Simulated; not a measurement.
# C2Te2O4Cd2, a composed functional: a self-consistent calculation at fixed positions

Program: an electronic-structure code (development build), plane waves with its own PAW datasets. The cell is a known structure type with other elements put in, then strained and with its atoms displaced. It was generated, and needn't be a real material.

## Input

Lengths are in Å, energies in eV and positions fractional. Keys for the starting density, mixing and convergence are left out.

```yaml
crystal:
  lattice:
    - [2.905733, 2.755431, -0.06664]
    - [2.982424, -2.833033, -0.00654]
    - [0.967018, 0.084812, -9.199852]
  atoms:
    - { symbol: C, position: [0.641304, 0.358114, 0.501543] }
    - { symbol: C, position: [0.363002, 0.635513, 0.502536] }
    - { symbol: Te, position: [0.271923, 0.285505, 0.879164] }
    - { symbol: Te, position: [0.724917, 0.712628, 0.11483] }
    - { symbol: O, position: [0.786075, 0.327338, 0.610282] }
    - { symbol: O, position: [0.672925, 0.215367, 0.393012] }
    - { symbol: O, position: [0.215499, 0.670872, 0.391127] }
    - { symbol: O, position: [0.343702, 0.787235, 0.610517] }
    - { symbol: Cd, position: [0.767843, 0.758242, 0.776694] }
    - { symbol: Cd, position: [0.21873, 0.225001, 0.224429] }
kpoints:
  mp_grid: { grid: [3, 3, 1], shift: [0, 0, 0] }
magnetization:
  spin_polarized: false
scf:
  occupations: { method: fermi_dirac }
hamiltonian:
  pseudopotentials: { kind: paw }
  xc:
    exchange: hjs_pbesol
    correlation: pbesol
    exx: { coeff: 0.242, omega: 0.2 }
basis:
  ecutwfc: 420
```

## Result

The hybrid ran on the mesh above. Its free energy and density were then corrected to a 5×5×2 mesh, by adding the change that a PBEsol run showed between the two meshes.

- Free energy: -33006.6939 eV per cell, -3300.6694 eV per atom (its zero depends on the PAW datasets)
- Valence electrons: 104
- k-points at the start of the run: 5
- Spin: not polarised

Electrons near each atom are the smooth valence density's integral over a sphere (radii in Å: C 1.06, Te 1.40, O 0.95, Cd 1.40). The spheres may overlap, only waves up to 11 Å⁻¹ are summed, and the values aren't ionic charges.

| Atom | Electrons |
|---|---|
| C 1 | 6.15 |
| C 2 | 5.93 |
| Te 3 | 14.03 |
| Te 4 | 14.02 |
| O 5 | 6.07 |
| O 6 | 6.09 |
| O 7 | 6.01 |
| O 8 | 6.06 |
| Cd 9 | 18.59 |
| Cd 10 | 18.54 |

Long-wave Fourier components of the smooth valence density, as its integral over the cell times exp(-iG·r), in electrons:

| h k l | d, Å | Re | Im |
|---|---|---|---|
| 0 0 1 | 9.185 | 2.79 | 0.63 |
| 0 0 2 | 4.593 | -18.8 | 0.10 |
| 0 1 0 | 4.099 | -8.13 | 0.01 |
| 1 0 0 | 3.981 | -5.01 | 0.48 |
| 0 1 1 | 3.839 | -13.9 | -0.99 |
| 1 0 1 | 3.787 | -11.7 | -1.37 |
| 0 1 -1 | 3.654 | 17.7 | 2.03 |
| 1 0 -1 | 3.532 | 19.1 | 1.54 |
| 0 1 2 | 3.164 | 4.43 | 0.03 |
| 1 0 2 | 3.161 | 3.65 | 1.08 |
| 0 0 3 | 3.062 | -20.3 | -0.55 |
| 0 1 -2 | 2.962 | -16.1 | 0.80 |
| 1 1 0 | 2.923 | -25.1 | -3.05 |
| 1 1 1 | 2.885 | -34.1 | -1.46 |

This state isn't known to be the ground state.
